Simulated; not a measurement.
# EuCl2, r2SCAN +U with spin-orbit coupling: a self-consistent calculation at fixed positions

Program: an electronic-structure code (development build), plane waves with its own PAW datasets. The cell is a known structure type with other elements put in, at an estimated volume. It was generated, and needn't be a real material.

## Input

Lengths are in Å, energies in eV and positions fractional. Keys for the starting density, mixing and convergence are left out.

```yaml
crystal:
  lattice:
    - [0.0, 3.52573023, 3.52573023]
    - [3.52573023, 0.0, 3.52573023]
    - [3.52573023, 3.52573023, 0.0]
  atoms:
    - { symbol: Eu, position: [0.0, 0.0, 0.0] }
    - { symbol: Cl, position: [0.25, 0.25, 0.25] }
    - { symbol: Cl, position: [0.75, 0.75, 0.75] }
kpoints:
  mp_grid: { grid: [5, 5, 5], shift: [0.0, 0.0, 0.0] }
magnetization:
  noncollinear: true
  spin_orbit: true
scf:
  occupations: { method: gaussian, width: 0.0224 }
hamiltonian:
  pseudopotentials: { kind: paw_fr }
  xc: r2scan
  hubbard:
    projectors: all-electron-ortho-atomic
    sites: [{ species: Eu, l: f, u_eff: 2.32 }]
basis:
  ecutwfc: 500
```

## Result

- Free energy: -10928.1682 eV per cell, -3642.7227 eV per atom (its zero depends on the PAW datasets)
- Energy extrapolated to zero smearing: -10928.1647 eV per cell
- Valence electrons: 31
- k-points at the start of the run: 63 (the crystal's symmetry wasn't imposed)
- Spin: spinor wavefunctions, with every site's spin moment under 0.01 μB

Electrons near each atom are the smooth valence density's integral over a sphere (radii in Å: Eu 1.40, Cl 1.28). The spheres may overlap, only waves up to 11 Å⁻¹ are summed, and the values aren't ionic charges.

| Atom | Electrons |
|---|---|
| Eu 1 | 14.72 |
| Cl 2 | 6.26 |
| Cl 3 | 6.26 |

Eigenvalues of the Hubbard occupation matrices (spin and orbital together):

- Eu 1 4f: 0.00 0.00 0.00 0.00 0.01 0.01 0.48 0.48 0.99 0.99 1.00 1.00 1.00 1.00

Long-wave Fourier components of the smooth valence density, as the integral over the cell of the density times exp(-iG·r), in electrons:

| h k l | d, Å | Re | Im |
|---|---|---|---|
| 0 1 0 | 4.071 | 12.0 | 0.00 |
| 1 0 0 | 4.071 | 12.0 | 0.00 |
| 1 1 1 | 4.071 | 12.0 | 0.00 |
| 0 0 1 | 4.071 | 12.1 | 0.00 |
| 0 1 1 | 3.526 | 2.38 | 0.00 |
| 1 0 1 | 3.526 | 2.38 | 0.00 |
| 1 1 0 | 3.526 | 2.38 | 0.00 |
| 1 1 2 | 2.493 | 13.3 | 0.00 |
| 1 2 1 | 2.493 | 13.3 | 0.00 |
| 1 -1 0 | 2.493 | 13.3 | 0.00 |
| 2 1 1 | 2.493 | 13.3 | 0.00 |
| 0 1 -1 | 2.493 | 13.3 | 0.00 |
| 1 0 -1 | 2.493 | 13.3 | 0.00 |
| 1 2 2 | 2.126 | 6.68 | 0.00 |

A later search on this cell and these settings reached a lower state, so the state above isn't the ground state.
